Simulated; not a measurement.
# ScN, PBEsol: a self-consistent calculation at fixed positions

Program: an electronic-structure code (development build), plane waves with its own PAW datasets. The cell is a known structure type with other elements put in, at an estimated volume. It was generated, and needn't be a real material.

## Input

Lengths are in Å, energies in eV and positions fractional. Keys for the starting density, mixing and convergence are left out.

```yaml
crystal:
  lattice:
    - [0.0, 2.306205, 2.306205]
    - [2.306205, 0.0, 2.306205]
    - [2.306205, 2.306205, 0.0]
  atoms:
    - { symbol: Sc, position: [0.0, 0.0, 0.0] }
    - { symbol: "N", position: [0.5, 0.5, 0.5] }
kpoints:
  mp_grid: { grid: [7, 7, 7], shift: [0.0, 0.0, 0.0] }
magnetization:
  spin_polarized: false
scf:
  occupations: { method: fermi_dirac }
  lower_state_search: "off"
hamiltonian:
  pseudopotentials: { kind: paw }
  xc: pbesol
basis:
  ecutwfc: 420
```

## Result

- Free energy: -2493.8577 eV per cell, -1246.9289 eV per atom (its zero depends on the PAW datasets)
- Energy extrapolated to zero smearing: -2493.8559 eV per cell
- Valence electrons: 16
- k-points at the start of the run: 20
- Spin: not polarised

Electrons near each atom are the smooth valence density's integral over a sphere (radii in Å: Sc 1.40, N 1.02). The spheres may overlap, only waves up to 11 Å⁻¹ are summed, and the values aren't ionic charges.

| Atom | Electrons |
|---|---|
| Sc 1 | 9.79 |
| N 2 | 4.81 |

Long-wave Fourier components of the smooth valence density, as its integral over the cell times exp(-iG·r), in electrons:

| h k l | d, Å | Re | Im |
|---|---|---|---|
| 0 0 1 | 2.663 | 2.57 | 0.00 |
| 0 1 0 | 2.663 | 2.57 | 0.00 |
| 1 0 0 | 2.663 | 2.57 | 0.00 |
| 1 1 1 | 2.663 | 2.57 | 0.00 |
| 0 1 1 | 2.306 | 7.47 | 0.00 |
| 1 0 1 | 2.306 | 7.47 | 0.00 |
| 1 1 0 | 2.306 | 7.47 | 0.00 |
| 0 1 -1 | 1.631 | 4.11 | 0.00 |
| 1 0 -1 | 1.631 | 4.11 | 0.00 |
| 1 1 2 | 1.631 | 4.11 | 0.00 |
| 1 2 1 | 1.631 | 4.11 | 0.00 |
| 1 -1 0 | 1.631 | 4.11 | 0.00 |
| 2 1 1 | 1.631 | 4.11 | 0.00 |
| 0 1 2 | 1.391 | 1.20 | 0.00 |

This state isn't known to be the ground state.
